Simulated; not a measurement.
# NaBa2ReO6, BLYP: a self-consistent calculation at fixed positions

Program: an electronic-structure code (development build), plane waves with its own PAW datasets. The cell is a slab in vacuum. It was generated, and needn't be a real material.

## Input

Lengths are in Å, energies in eV and positions fractional. Keys for the starting density, mixing and convergence are left out.

```yaml
crystal:
  lattice:
    - [6.014194, 0.0, 0.0]
    - [-2.995548, -5.254637, 0.0]
    - [0.0, 0.0, 20.74465035]
  atoms:
    - { symbol: Na, position: [0.293983, 0.703886, 0.52062032] }
    - { symbol: Ba, position: [0.632867, 0.374279, 0.46994804] }
    - { symbol: Ba, position: [0.974415, 0.048058, 0.58466273] }
    - { symbol: Re, position: [0.958994, 0.042197, 0.40974419], spin: 2.0 }
    - { symbol: O, position: [0.111471, 0.893909, 0.46393499] }
    - { symbol: O, position: [0.121554, 0.335036, 0.45735018] }
    - { symbol: O, position: [0.478794, 0.515483, 0.58731791] }
    - { symbol: O, position: [0.481153, 0.056618, 0.5882173] }
    - { symbol: O, position: [0.930968, 0.523653, 0.59025581] }
    - { symbol: O, position: [0.669273, 0.895088, 0.45824957] }
kpoints:
  mp_grid: { grid: [4, 4, 1], shift: [0.0, 0.5, 0.0] }
magnetization:
  spin_polarized: true
scf:
  occupations: { method: fermi_dirac }
hamiltonian:
  pseudopotentials: { kind: paw }
  xc: blyp
efield:
  axis: 3
  dipole_correction: true
  amplitude: 0.111
basis:
  ecutwfc: 420
```

## Result

- Free energy: -27731.3744 eV per cell, -2773.1374 eV per atom (its zero depends on the PAW datasets)
- Energy extrapolated to zero smearing: -27731.2820 eV per cell
- Valence electrons: 80
- k-points at the start of the run: 8
- Spin: collinear
- Total spin moment of the cell: about -0.1 μB

Electrons near each atom are the smooth valence density's integral over a sphere (radii in Å: Na 1.40, Ba 1.40, Re 1.40, O 0.95). The spheres may overlap, only waves up to 11 Å⁻¹ are summed, and the values aren't ionic charges. The spin moments are the program's own, from other spheres that don't overlap.

| Atom | Electrons | Spin moment, μB |
|---|---|---|
| Na 1 | 8.48 | -0.01 |
| Ba 2 | 7.31 | 0.02 |
| Ba 3 | 7.28 | 0.01 |
| Re 4 | 14.18 | 0.81 |
| O 5 | 5.61 | 0.14 |
| O 6 | 5.67 | 0.13 |
| O 7 | 5.32 | -0.93 |
| O 8 | 5.32 | -0.93 |
| O 9 | 5.31 | -0.96 |
| O 10 | 5.68 | 0.12 |

Long-wave Fourier components of the smooth valence density, as its integral over the cell times exp(-iG·r), in electrons:

| h k l | d, Å | Re | Im |
|---|---|---|---|
| 0 0 1 | 20.745 | -71.8 | 1.41 |
| 0 0 2 | 10.372 | 50.2 | -1.51 |
| 0 0 3 | 6.915 | -23.2 | -0.59 |
| 0 1 0 | 5.255 | 10.8 | -0.58 |
| 1 0 0 | 5.225 | 10.8 | -0.40 |
| 1 -1 0 | 5.215 | 7.96 | 7.54 |
| 0 0 4 | 5.186 | -0.68 | 4.85 |
| 0 1 1 | 5.094 | -10.7 | -7.35 |
| 0 1 -1 | 5.094 | -7.14 | 6.71 |
| 1 0 1 | 5.067 | -7.01 | -5.69 |
| 1 0 -1 | 5.067 | -10.6 | 8.10 |
| 1 -1 1 | 5.058 | -2.07 | -13.2 |
| 1 -1 -1 | 5.058 | -10.1 | -0.26 |
| 0 1 2 | 4.687 | 7.24 | 14.3 |

This state isn't known to be the ground state.
